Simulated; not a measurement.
# V8Rb4H2, r2SCAN +U: a self-consistent calculation at fixed positions

Program: an electronic-structure code (development build), plane waves with its own PAW datasets. The cell is a known structure type with other elements put in, at an estimated volume. It was generated, and needn't be a real material.

## Input

Lengths are in Å, energies in eV and positions fractional. Keys for the starting density, mixing and convergence are left out.

```yaml
crystal:
  lattice:
    - [0.0, 6.542049, 0.0]
    - [6.683091, -3.271025, 0.0]
    - [3.560675, 0.0, -7.359061]
  atoms:
    - { symbol: V, position: [0.084, 0.168, 0.649] }
    - { symbol: V, position: [0.916, 0.832, 0.351] }
    - { symbol: Rb, position: [0.517, 0.034, 0.757] }
    - { symbol: Rb, position: [0.483, 0.966, 0.243] }
    - { symbol: V, position: [0.38, 0.282, 0.926] }
    - { symbol: V, position: [0.098, 0.718, 0.074] }
    - { symbol: V, position: [0.62, 0.718, 0.074] }
    - { symbol: V, position: [0.902, 0.282, 0.926] }
    - { symbol: V, position: [0.336, 0.672, 0.623] }
    - { symbol: V, position: [0.664, 0.328, 0.377] }
    - { symbol: H, position: [0.175, 0.35, 0.773] }
    - { symbol: H, position: [0.825, 0.65, 0.227] }
    - { symbol: Rb, position: [0.846, 0.692, 0.738] }
    - { symbol: Rb, position: [0.154, 0.308, 0.262] }
kpoints:
  mp_grid: { grid: [3, 3, 3], shift: [0.0, 0.5, 0.5] }
magnetization:
  spin_polarized: false
scf:
  occupations: { method: fermi_dirac }
  lower_state_search: "off"
hamiltonian:
  pseudopotentials: { kind: paw }
  xc: r2scan
  hubbard:
    projectors: all-electron-ortho-atomic
    sites: [{ species: V, l: d, u_eff: 6.34 }]
basis:
  ecutwfc: 500
```

## Result

- Free energy: -36424.4182 eV per cell, -2601.7442 eV per atom (its zero depends on the PAW datasets)
- Energy extrapolated to zero smearing: -36424.3261 eV per cell
- Valence electrons: 142
- k-points at the start of the run: 10
- Spin: not polarised

Electrons near each atom are the smooth valence density's integral over a sphere (radii in Å: V 1.40, Rb 1.40, H 0.66). The spheres may overlap, only waves up to 11 Å⁻¹ are summed, and the values aren't ionic charges.

| Atom | Electrons |
|---|---|
| V 1 | 11.81 |
| V 2 | 11.81 |
| Rb 3 | 7.63 |
| Rb 4 | 7.63 |
| V 5 | 11.82 |
| V 6 | 11.82 |
| V 7 | 11.82 |
| V 8 | 11.82 |
| V 9 | 11.81 |
| V 10 | 11.81 |
| H 11 | 0.74 |
| H 12 | 0.74 |
| Rb 13 | 7.61 |
| Rb 14 | 7.61 |

Eigenvalues of the Hubbard occupation matrices (for one spin):

- V 1 3d: 0.01 0.02 0.05 0.94 0.94
- V 2 3d: 0.01 0.02 0.05 0.94 0.94
- V 5 3d: 0.01 0.02 0.05 0.92 0.94
- V 6 3d: 0.01 0.02 0.05 0.92 0.94
- V 7 3d: 0.01 0.02 0.05 0.92 0.94
- V 8 3d: 0.01 0.02 0.05 0.92 0.94
- V 9 3d: 0.01 0.02 0.04 0.93 0.96
- V 10 3d: 0.01 0.02 0.04 0.93 0.96

Long-wave Fourier components of the smooth valence density, as its integral over the cell times exp(-iG·r), in electrons:

| h k l | d, Å | Re | Im |
|---|---|---|---|
| 0 0 1 | 7.359 | 11.2 | 0.00 |
| 0 1 1 | 6.152 | 7.04 | 0.00 |
| 0 1 0 | 6.016 | -0.96 | 0.00 |
| 1 0 0 | 5.747 | 4.83 | 0.00 |
| 1 -1 0 | 5.747 | 4.83 | 0.00 |
| 1 0 1 | 5.070 | 10.1 | 0.00 |
| 1 -1 -1 | 5.070 | 10.1 | 0.00 |
| 1 0 -1 | 4.132 | -14.5 | 0.00 |
| 1 -1 1 | 4.132 | -14.5 | 0.00 |
| 0 1 2 | 4.012 | 20.6 | 0.00 |
| 0 1 -1 | 3.899 | -18.0 | 0.00 |
| 0 0 2 | 3.679 | -4.06 | 0.00 |
| 1 -2 -1 | 3.664 | -4.74 | 0.00 |
| 1 1 1 | 3.664 | -4.74 | 0.00 |

A later search on this cell and these settings reached a lower state, so the state above isn't the ground state.
